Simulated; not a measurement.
# ScSi8C9, PBE: a self-consistent calculation at fixed positions

Program: an electronic-structure code (development build), plane waves with its own PAW datasets. The cell is a slab in vacuum. It was generated, and needn't be a real material.

## Input

Lengths are in Å, energies in eV and positions fractional. Keys for the starting density, mixing and convergence are left out.

```yaml
crystal:
  lattice:
    - [9.25743853, 0.0, 0.0]
    - [-4.62871927, 8.01717695, 0.0]
    - [0.0, 0.0, 12.0]
  atoms:
    - { symbol: Sc, position: [0.0, 0.0, 0.5] }
    - { symbol: Si, position: [0.0, 0.333333333, 0.5] }
    - { symbol: Si, position: [0.0, 0.666666667, 0.5] }
    - { symbol: Si, position: [0.333333333, 0.0, 0.5] }
    - { symbol: Si, position: [0.333333333, 0.333333333, 0.5] }
    - { symbol: Si, position: [0.333333333, 0.666666667, 0.5] }
    - { symbol: Si, position: [0.666666667, 0.0, 0.5] }
    - { symbol: Si, position: [0.666666667, 0.333333333, 0.5] }
    - { symbol: Si, position: [0.666666667, 0.666666667, 0.5] }
    - { symbol: C, position: [0.119045828, 0.238091656, 0.5], spin: 0.3333 }
    - { symbol: C, position: [0.111111111, 0.555555556, 0.5] }
    - { symbol: C, position: [0.119045828, 0.880954172, 0.5], spin: 0.3333 }
    - { symbol: C, position: [0.444444444, 0.222222222, 0.5] }
    - { symbol: C, position: [0.444444444, 0.555555556, 0.5] }
    - { symbol: C, position: [0.444444444, 0.888888889, 0.5] }
    - { symbol: C, position: [0.777777778, 0.222222222, 0.5] }
    - { symbol: C, position: [0.777777778, 0.555555556, 0.5] }
    - { symbol: C, position: [0.761908344, 0.880954172, 0.5], spin: 0.3333 }
kpoints:
  mp_grid: { grid: [3, 3, 1], shift: [0.0, 0.0, 0.0] }
magnetization:
  spin_polarized: true
scf:
  occupations: { method: gaussian, width: 0.0184 }
hamiltonian:
  pseudopotentials: { kind: paw }
  xc: pbe
basis:
  ecutwfc: 420
```

## Result

- Free energy: -9471.3139 eV per cell, -526.1841 eV per atom (its zero depends on the PAW datasets)
- Energy extrapolated to zero smearing: -9471.3108 eV per cell
- Valence electrons: 79
- k-points at the start of the run: 3
- Spin: collinear
- Total spin moment of the cell: about 1.0 μB

Electrons near each atom are the smooth valence density's integral over a sphere (radii in Å: Sc 1.40, Si 1.40, C 1.06). The spheres may overlap, only waves up to 11 Å⁻¹ are summed, and the values aren't ionic charges. The spin moments are the program's own, from other spheres that don't overlap.

| Atom | Electrons | Spin moment, μB |
|---|---|---|
| Sc 1 | 10.60 | 0.07 |
| Si 2 | 4.58 | 0.00 |
| Si 3 | 4.58 | 0.00 |
| Si 4 | 4.58 | 0.00 |
| Si 5 | 4.58 | 0.00 |
| Si 6 | 4.44 | 0.00 |
| Si 7 | 4.58 | 0.00 |
| Si 8 | 4.45 | 0.00 |
| Si 9 | 4.58 | 0.00 |
| C 10 | 4.29 | 0.10 |
| C 11 | 4.21 | 0.04 |
| C 12 | 4.29 | 0.10 |
| C 13 | 4.21 | 0.03 |
| C 14 | 4.21 | 0.04 |
| C 15 | 4.21 | 0.04 |
| C 16 | 4.21 | 0.03 |
| C 17 | 4.21 | 0.03 |
| C 18 | 4.29 | 0.10 |

Long-wave Fourier components of the smooth valence density, as its integral over the cell times exp(-iG·r), in electrons:

| h k l | d, Å | Re | Im |
|---|---|---|---|
| 0 0 1 | 12.000 | -75.0 | 0.00 |
| 1 -1 0 | 8.017 | 5.98 | 0.28 |
| 0 1 0 | 8.017 | 5.98 | 0.28 |
| 1 0 0 | 8.017 | 5.98 | -0.28 |
| 1 -1 1 | 6.666 | -5.94 | -0.27 |
| 1 -1 -1 | 6.666 | -5.94 | -0.27 |
| 0 1 1 | 6.666 | -5.94 | -0.27 |
| 0 1 -1 | 6.666 | -5.94 | -0.27 |
| 1 0 1 | 6.666 | -5.94 | 0.27 |
| 1 0 -1 | 6.666 | -5.94 | 0.27 |
| 0 0 2 | 6.000 | 64.4 | 0.00 |
| 0 1 2 | 4.804 | 5.81 | 0.25 |
| 0 1 -2 | 4.804 | 5.81 | 0.25 |
| 1 0 2 | 4.804 | 5.81 | -0.25 |

This state isn't known to be the ground state.
